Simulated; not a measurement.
# O2F4Sn4, a composed functional: a self-consistent calculation at fixed positions

Program: an electronic-structure code (development build), plane waves with its own PAW datasets. The cell is strained, with displaced atoms. It was generated, and needn't be a real material.

## Input

Lengths are in Å, energies in eV and positions fractional. Keys for the starting density, mixing and convergence are left out.

```yaml
crystal:
  lattice:
    - [4.640376, 4.066089, -0.023063]
    - [4.529689, -3.938682, -0.00893]
    - [0.705239, 0.018353, -4.735115]
  atoms:
    - { symbol: O, position: [0.381332, 0.379388, 0.649099] }
    - { symbol: O, position: [0.614441, 0.589044, 0.31468] }
    - { symbol: F, position: [0.837063, 0.486725, 0.791809] }
    - { symbol: F, position: [0.510523, 0.142943, 0.160776] }
    - { symbol: F, position: [0.103379, 0.510876, 0.193939] }
    - { symbol: F, position: [0.5068, 0.851314, 0.774032] }
    - { symbol: Sn, position: [0.291521, 0.729315, 0.50945] }
    - { symbol: Sn, position: [0.730184, 0.256524, 0.473787] }
    - { symbol: Sn, position: [0.195985, 0.206315, 0.00265] }
    - { symbol: Sn, position: [0.785234, 0.788255, 0.029259] }
kpoints:
  mp_grid: { grid: [3, 3, 4], shift: [0.5, 0.0, 0.5] }
magnetization:
  spin_polarized: false
scf:
  occupations: { method: fermi_dirac }
  lower_state_search: "off"
hamiltonian:
  pseudopotentials: { kind: paw }
  xc: { exchange: { b88: 0.28, rpbe: 0.72 }, correlation: lda }
basis:
  ecutwfc: 420
```

## Result

- Free energy: -28806.1352 eV per cell, -2880.6135 eV per atom (its zero depends on the PAW datasets)
- Energy extrapolated to zero smearing: -28806.1352 eV per cell
- Valence electrons: 96
- k-points at the start of the run: 18
- Spin: not polarised

Electrons near each atom are the smooth valence density's integral over a sphere (radii in Å: O 0.95, F 0.96, Sn 1.40). The spheres may overlap, only waves up to 11 Å⁻¹ are summed, and the values aren't ionic charges.

| Atom | Electrons |
|---|---|
| O 1 | 5.68 |
| O 2 | 5.77 |
| F 3 | 6.73 |
| F 4 | 6.75 |
| F 5 | 6.74 |
| F 6 | 6.75 |
| Sn 7 | 12.14 |
| Sn 8 | 12.09 |
| Sn 9 | 12.18 |
| Sn 10 | 12.25 |

Long-wave Fourier components of the smooth valence density, as its integral over the cell times exp(-iG·r), in electrons:

| h k l | d, Å | Re | Im |
|---|---|---|---|
| 1 0 0 | 6.080 | -10.8 | 2.98 |
| 0 1 0 | 5.920 | -10.0 | -0.84 |
| 0 0 1 | 4.733 | 2.83 | -2.76 |
| 1 1 0 | 4.531 | -10.2 | -2.85 |
| 1 -1 0 | 4.001 | -4.90 | 0.98 |
| 1 0 1 | 3.938 | 12.4 | -1.14 |
| 0 1 1 | 3.883 | 6.17 | -0.22 |
| 1 0 -1 | 3.560 | 9.55 | 3.34 |
| 1 1 1 | 3.551 | -29.0 | 0.35 |
| 0 1 -1 | 3.535 | 12.1 | -1.53 |
| 1 -1 1 | 3.061 | 20.9 | -2.36 |
| 1 1 -1 | 3.051 | -44.3 | -0.28 |
| 1 -1 -1 | 3.050 | 24.4 | -2.46 |
| 2 0 0 | 3.040 | -17.8 | -1.14 |

This state isn't known to be the ground state.
